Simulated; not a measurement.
# Au2Br, PBE: a self-consistent calculation at fixed positions

Program: an electronic-structure code (development build), plane waves with its own PAW datasets. The cell is a crystal's, with a point defect. It was generated, and needn't be a real material.

## Input

Lengths are in Å, energies in eV and positions fractional. Keys for the starting density, mixing and convergence are left out.

```yaml
crystal:
  lattice:
    - [-2.818748, 0.136451, 2.869382]
    - [2.781828, 0.003003, 2.832463]
    - [-0.133449, 5.796074, 0.139454]
  atoms:
    - { symbol: Au, position: [0.002599, 0.970073, 0.996704] }
    - { symbol: Au, position: [0.447973, 0.486259, 0.500465] }
    - { symbol: Br, position: [0.990058, 0.506686, 0.237647] }
kpoints:
  mp_grid: { grid: [5, 5, 3], shift: [0.5, 0.5, 0.0] }
magnetization:
  spin_polarized: false
scf:
  occupations: { method: fermi_dirac }
  lower_state_search: "off"
hamiltonian:
  pseudopotentials: { kind: paw }
  xc: pbe
basis:
  ecutwfc: 420
```

## Result

- Free energy: -29078.8400 eV per cell, -9692.9467 eV per atom (its zero depends on the PAW datasets)
- Energy extrapolated to zero smearing: -29078.8140 eV per cell
- Valence electrons: 45
- k-points at the start of the run: 38
- Spin: not polarised

Electrons near each atom are the smooth valence density's integral over a sphere (radii in Å: Au 1.40, Br 1.40). The spheres may overlap, only waves up to 11 Å⁻¹ are summed, and the values aren't ionic charges.

| Atom | Electrons |
|---|---|
| Au 1 | 17.83 |
| Au 2 | 17.72 |
| Br 3 | 6.41 |

Long-wave Fourier components of the smooth valence density, as its integral over the cell times exp(-iG·r), in electrons:

| h k l | d, Å | Re | Im |
|---|---|---|---|
| 0 0 1 | 5.786 | 0.40 | -4.97 |
| 1 0 0 | 4.015 | 4.83 | -4.59 |
| 0 1 0 | 3.969 | -4.28 | 1.63 |
| 1 0 1 | 3.407 | 25.7 | 0.83 |
| 0 1 1 | 3.274 | 24.7 | 6.86 |
| 0 1 -1 | 3.272 | 24.6 | 0.09 |
| 1 0 -1 | 3.200 | 24.1 | 6.64 |
| 0 0 2 | 2.893 | 20.1 | -0.03 |
| 1 1 0 | 2.848 | 18.7 | 6.39 |
| 1 -1 0 | 2.798 | 19.1 | 0.12 |
| 1 1 1 | 2.606 | 0.45 | -0.15 |
| 1 -1 1 | 2.566 | -0.24 | -2.37 |
| 1 1 -1 | 2.508 | 0.62 | -4.24 |
| 1 -1 -1 | 2.474 | 0.07 | -6.19 |

This state isn't known to be the ground state.
